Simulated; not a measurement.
# Ta5Ga4, a composed functional: a self-consistent calculation at fixed positions

Program: an electronic-structure code (development build), plane waves with its own PAW datasets. The cell is a known structure type with other elements put in, at an estimated volume. It was generated, and needn't be a real material.

## Input

Lengths are in Å, energies in eV and positions fractional. Keys for the starting density, mixing and convergence are left out.

```yaml
crystal:
  lattice:
    - [0.0, 0.0, 3.229313]
    - [4.665389, -4.665389, 1.614657]
    - [4.665389, 4.665389, -1.614657]
  atoms:
    - { symbol: Ta, position: [0.0, 0.0, 0.0] }
    - { symbol: Ta, position: [0.31212, 0.05866, 0.6829] }
    - { symbol: Ta, position: [0.37078, 0.3171, 0.05866] }
    - { symbol: Ta, position: [0.68788, 0.94134, 0.3171] }
    - { symbol: Ta, position: [0.62922, 0.6829, 0.94134] }
    - { symbol: Ga, position: [0.05161, 0.24427, 0.34749] }
    - { symbol: Ga, position: [0.29588, 0.65251, 0.24427] }
    - { symbol: Ga, position: [0.94839, 0.75573, 0.65251] }
    - { symbol: Ga, position: [0.70412, 0.34749, 0.75573] }
kpoints:
  mp_grid: { grid: [6, 3, 3], shift: [0.0, 0.0, 0.0] }
magnetization:
  spin_polarized: false
scf:
  occupations: { method: fermi_dirac }
  lower_state_search: "off"
hamiltonian:
  pseudopotentials: { kind: paw }
  xc:
    exchange: { pbe: { weight: 1.0, kappa: 0.833, mu: 0.17 } }
    correlation: pbe
basis:
  ecutwfc: 420
```

## Result

- Free energy: -64345.4209 eV per cell, -7149.4912 eV per atom (its zero depends on the PAW datasets)
- Energy extrapolated to zero smearing: -64345.3167 eV per cell
- Valence electrons: 117
- k-points at the start of the run: 28
- Spin: not polarised

Electrons near each atom are the smooth valence density's integral over a sphere (radii in Å: Ta 1.40, Ga 1.40). The spheres may overlap, only waves up to 11 Å⁻¹ are summed, and the values aren't ionic charges.

| Atom | Electrons |
|---|---|
| Ta 1 | 12.02 |
| Ta 2 | 11.72 |
| Ta 3 | 11.72 |
| Ta 4 | 11.72 |
| Ta 5 | 11.72 |
| Ga 6 | 12.62 |
| Ga 7 | 12.62 |
| Ga 8 | 12.62 |
| Ga 9 | 12.62 |

Long-wave Fourier components of the smooth valence density, as its integral over the cell times exp(-iG·r), in electrons:

| h k l | d, Å | Re | Im |
|---|---|---|---|
| 0 1 0 | 6.598 | 10.1 | 0.00 |
| 0 0 1 | 6.598 | 10.1 | 0.00 |
| 0 1 1 | 4.665 | -5.97 | 0.00 |
| 0 1 -1 | 4.665 | -5.97 | 0.00 |
| 0 2 0 | 3.299 | -17.1 | 0.00 |
| 0 0 2 | 3.299 | -17.1 | 0.00 |
| 1 0 0 | 3.052 | 4.47 | 0.00 |
| 1 0 -1 | 3.052 | 4.47 | 0.00 |
| 1 1 0 | 3.052 | 4.47 | 0.00 |
| 1 1 -1 | 3.052 | 4.47 | 0.00 |
| 0 1 2 | 2.951 | 11.3 | 0.00 |
| 0 2 1 | 2.951 | -1.91 | 0.00 |
| 0 2 -1 | 2.951 | 11.3 | 0.00 |
| 0 1 -2 | 2.951 | -1.91 | 0.00 |

This state isn't known to be the ground state.
